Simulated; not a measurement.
# Fe2K2S4, r2SCAN: a self-consistent calculation at fixed positions

Program: an electronic-structure code (development build), plane waves with its own PAW datasets. The cell matches entry 1008340 of the Crystallography Open Database, at 1.006 times its volume per atom.

## Input

Lengths are in Å, energies in eV and positions fractional. Keys for the starting density, mixing and convergence are left out.

```yaml
crystal:
  lattice:
    - [3.52069891, 5.61117651, 0.0]
    - [3.52069891, -5.61117651, 0.0]
    - [2.13526281, 0.0, -4.95802374]
  atoms:
    - { symbol: Fe, position: [0.999, 0.001, 0.75], spin: 4.0 }
    - { symbol: Fe, position: [0.001, 0.999, 0.25], spin: -4.0 }
    - { symbol: K, position: [0.35, 0.65, 0.75] }
    - { symbol: K, position: [0.65, 0.35, 0.25] }
    - { symbol: S, position: [0.313, 0.083, 0.878] }
    - { symbol: S, position: [0.917, 0.687, 0.622] }
    - { symbol: S, position: [0.687, 0.917, 0.122] }
    - { symbol: S, position: [0.083, 0.313, 0.378] }
kpoints:
  mp_grid: { grid: [3, 3, 4], shift: [0.0, 0.0, 0.5] }
magnetization:
  spin_polarized: true
scf:
  occupations: { method: fermi_dirac }
hamiltonian:
  pseudopotentials: { kind: paw }
  xc: r2scan
basis:
  ecutwfc: 500
```

## Result

- Free energy: -15688.1281 eV per cell, -1961.0160 eV per atom (its zero depends on the PAW datasets)
- Energy extrapolated to zero smearing: -15688.1277 eV per cell
- Valence electrons: 74
- k-points at the start of the run: 12
- Spin: collinear
- Total spin moment of the cell: about 0.0 μB

Electrons near each atom are the smooth valence density's integral over a sphere (radii in Å: Fe 1.40, K 1.40, S 1.32). The spheres may overlap, only waves up to 11 Å⁻¹ are summed, and the values aren't ionic charges. The spin moments are the program's own, from other spheres that don't overlap.

| Atom | Electrons | Spin moment, μB |
|---|---|---|
| Fe 1 | 15.74 | 3.28 |
| Fe 2 | 15.74 | -3.28 |
| K 3 | 7.83 | 0.00 |
| K 4 | 7.83 | 0.00 |
| S 5 | 5.40 | 0.03 |
| S 6 | 5.40 | 0.03 |
| S 7 | 5.40 | -0.03 |
| S 8 | 5.40 | -0.03 |

Long-wave Fourier components of the smooth valence density, as its integral over the cell times exp(-iG·r), in electrons:

| h k l | d, Å | Re | Im |
|---|---|---|---|
| 1 -1 0 | 5.611 | 26.3 | 0.00 |
| 0 1 0 | 5.603 | 24.5 | 0.00 |
| 1 0 0 | 5.603 | 24.5 | 0.00 |
| 0 1 1 | 4.571 | -5.37 | 0.00 |
| 1 0 1 | 4.571 | 5.37 | 0.00 |
| 1 -1 1 | 3.715 | -1.70 | 0.00 |
| 1 -1 -1 | 3.715 | 1.70 | 0.00 |
| 1 -2 0 | 3.238 | 31.4 | 0.00 |
| 2 -1 0 | 3.238 | 31.4 | 0.00 |
| 1 1 0 | 3.234 | 24.9 | 0.00 |
| 0 1 -1 | 3.208 | 15.6 | 0.00 |
| 1 0 -1 | 3.208 | -15.6 | 0.00 |
| 1 -2 -1 | 2.996 | 1.27 | 0.00 |
| 2 -1 1 | 2.996 | -1.27 | 0.00 |

This state isn't known to be the ground state.
